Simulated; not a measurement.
# HgOV, r2SCAN: a self-consistent calculation at fixed positions

Program: an electronic-structure code (development build), plane waves with its own PAW datasets. The system is an isolated atom, molecule or cluster in a periodic box.

## Input

Lengths are in Å, energies in eV and positions fractional. Keys for the starting density, mixing and convergence are left out.

```yaml
crystal:
  lattice:
    - [12.556449, 0.0, 0.0]
    - [0.0, 12.556449, 0.0]
    - [0.0, 0.0, 12.556449]
  atoms:
    - { symbol: Hg, position: [0.5, 0.5, 0.5] }
    - { symbol: O, position: [0.408976386, 0.348561924, 0.47164201] }
    - { symbol: V, position: [0.366214935, 0.280286009, 0.361879908], spin: 2 }
kpoints:
  mp_grid: { grid: [1, 1, 1], shift: [0.0, 0.0, 0.0] }
magnetization:
  spin_polarized: true
scf:
  occupations: { method: fermi_dirac }
hamiltonian:
  pseudopotentials: { kind: paw }
  xc: r2scan
basis:
  ecutwfc: 500
```

## Result

- Free energy: -17309.1110 eV per cell, -5769.7037 eV per atom (its zero depends on the PAW datasets)
- Energy extrapolated to zero smearing: -17309.1102 eV per cell
- Valence electrons: 39
- k-points at the start of the run: 1
- Spin: collinear
- Total spin moment of the cell: about 3.0 μB

Electrons near each atom are the smooth valence density's integral over a sphere (radii in Å: Hg 1.40, O 0.95, V 1.40). The spheres may overlap, only waves up to 11 Å⁻¹ are summed, and the values aren't ionic charges. The spin moments are the program's own, from other spheres that don't overlap.

| Atom | Electrons | Spin moment, μB |
|---|---|---|
| Hg 1 | 18.53 | -0.03 |
| O 2 | 5.63 | -0.33 |
| V 3 | 12.37 | 1.68 |

Long-wave Fourier components of the smooth valence density, as its integral over the cell times exp(-iG·r), in electrons:

| h k l | d, Å | Re | Im |
|---|---|---|---|
| 0 0 1 | 12.556 | -33.5 | -10.4 |
| 0 1 0 | 12.556 | -25.4 | -17.0 |
| 1 0 0 | 12.556 | -32.8 | -12.4 |
| 0 1 1 | 8.879 | 14.1 | 14.8 |
| 0 1 -1 | 8.879 | 33.5 | 10.0 |
| 1 0 1 | 8.879 | 21.8 | 15.9 |
| 1 0 -1 | 8.879 | 36.3 | 2.02 |
| 1 1 0 | 8.879 | 12.0 | 15.4 |
| 1 -1 0 | 8.879 | 34.7 | -8.29 |
| 1 1 1 | 7.250 | -5.96 | -6.55 |
| 1 1 -1 | 7.250 | -22.1 | -16.9 |
| 1 -1 1 | 7.250 | -35.1 | -2.49 |
| 1 -1 -1 | 7.250 | -25.3 | 14.5 |
| 0 0 2 | 6.278 | 21.6 | 13.1 |

This state isn't known to be the ground state.
